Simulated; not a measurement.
# P2Ag2Nd, LDA with spin-orbit coupling: a self-consistent calculation at fixed positions

Program: an electronic-structure code (development build), plane waves with its own PAW datasets. The cell is a known structure type with other elements put in, then strained and with its atoms displaced. It was generated, and needn't be a real material.

## Input

Lengths are in Å, energies in eV and positions fractional. Keys for the starting density, mixing and convergence are left out.

```yaml
crystal:
  lattice:
    - [0.002448, 4.352578, -0.001608]
    - [4.325024, 0.002448, -0.018511]
    - [2.187227, 2.179553, -5.471609]
  atoms:
    - { symbol: P, position: [0.292535, 0.363719, 0.230072] }
    - { symbol: P, position: [0.619635, 0.642159, 0.716626] }
    - { symbol: Ag, position: [0.7575, 0.269218, 0.574462] }
    - { symbol: Ag, position: [0.158158, 0.640799, 0.598776] }
    - { symbol: Nd, position: [0.924732, 0.038326, 0.988295], spin: 3, spin_axis: [0.00056, 1.0, -0.00037] }
kpoints:
  mp_grid: { grid: [5, 5, 4], shift: [0.5, 0.5, 0.5] }
magnetization:
  noncollinear: true
  spin_orbit: true
scf:
  occupations: { method: gaussian, width: 0.0367 }
hamiltonian:
  pseudopotentials: { kind: paw_fr }
  xc: lda
basis:
  ecutwfc: 420
```

## Result

- Free energy: -23523.0827 eV per cell, -4704.6165 eV per atom (its zero depends on the PAW datasets)
- Energy extrapolated to zero smearing: -23523.0803 eV per cell
- Valence electrons: 62
- k-points at the start of the run: 100
- Spin: spinor wavefunctions
- Total spin moment of the cell: about (1.3, 3.1, -0.1) μB

Electrons near each atom are the smooth valence density's integral over a sphere (radii in Å: P 1.39, Ag 1.40, Nd 1.40). The spheres may overlap, only waves up to 11 Å⁻¹ are summed, and the values aren't ionic charges. The spin moments are the program's own, under a smooth weight round each atom that overlaps its neighbours', so an atom can show some of a neighbour's spin and they needn't add up to the total.

| Atom | Electrons | Spin moment (x, y, z), μB |
|---|---|---|
| P 1 | 4.29 | -0.02, -0.04, 0.00 |
| P 2 | 5.26 | 0.00, -0.01, 0.00 |
| Ag 3 | 18.63 | 0.00, 0.00, 0.00 |
| Ag 4 | 18.54 | 0.00, 0.01, 0.00 |
| Nd 5 | 11.54 | 1.16, 2.82, -0.11 |

Long-wave Fourier components of the smooth valence density, as its integral over the cell times exp(-iG·r), in electrons:

| h k l | d, Å | Re | Im |
|---|---|---|---|
| 0 0 1 | 5.461 | -17.8 | 17.8 |
| 1 0 1 | 4.044 | -3.52 | 4.53 |
| 1 0 0 | 4.042 | 13.9 | 5.59 |
| 0 1 1 | 4.033 | 13.8 | -4.59 |
| 0 1 0 | 4.009 | -6.37 | -5.37 |
| 1 1 1 | 3.070 | -10.8 | 3.41 |
| 1 -1 0 | 3.066 | -16.9 | 5.94 |
| 0 1 2 | 2.797 | 3.90 | 4.44 |
| 1 0 2 | 2.794 | 8.80 | 1.67 |
| 1 0 -1 | 2.792 | 1.99 | -3.99 |
| 0 1 -1 | 2.774 | 15.3 | 5.78 |
| 0 0 2 | 2.731 | 13.6 | -20.6 |
| 1 1 2 | 2.683 | 22.4 | -7.49 |
| 1 -1 -1 | 2.680 | 23.9 | 14.9 |

This state isn't known to be the ground state. An open f shell has many self-consistent states, and a run often ends in a higher one.
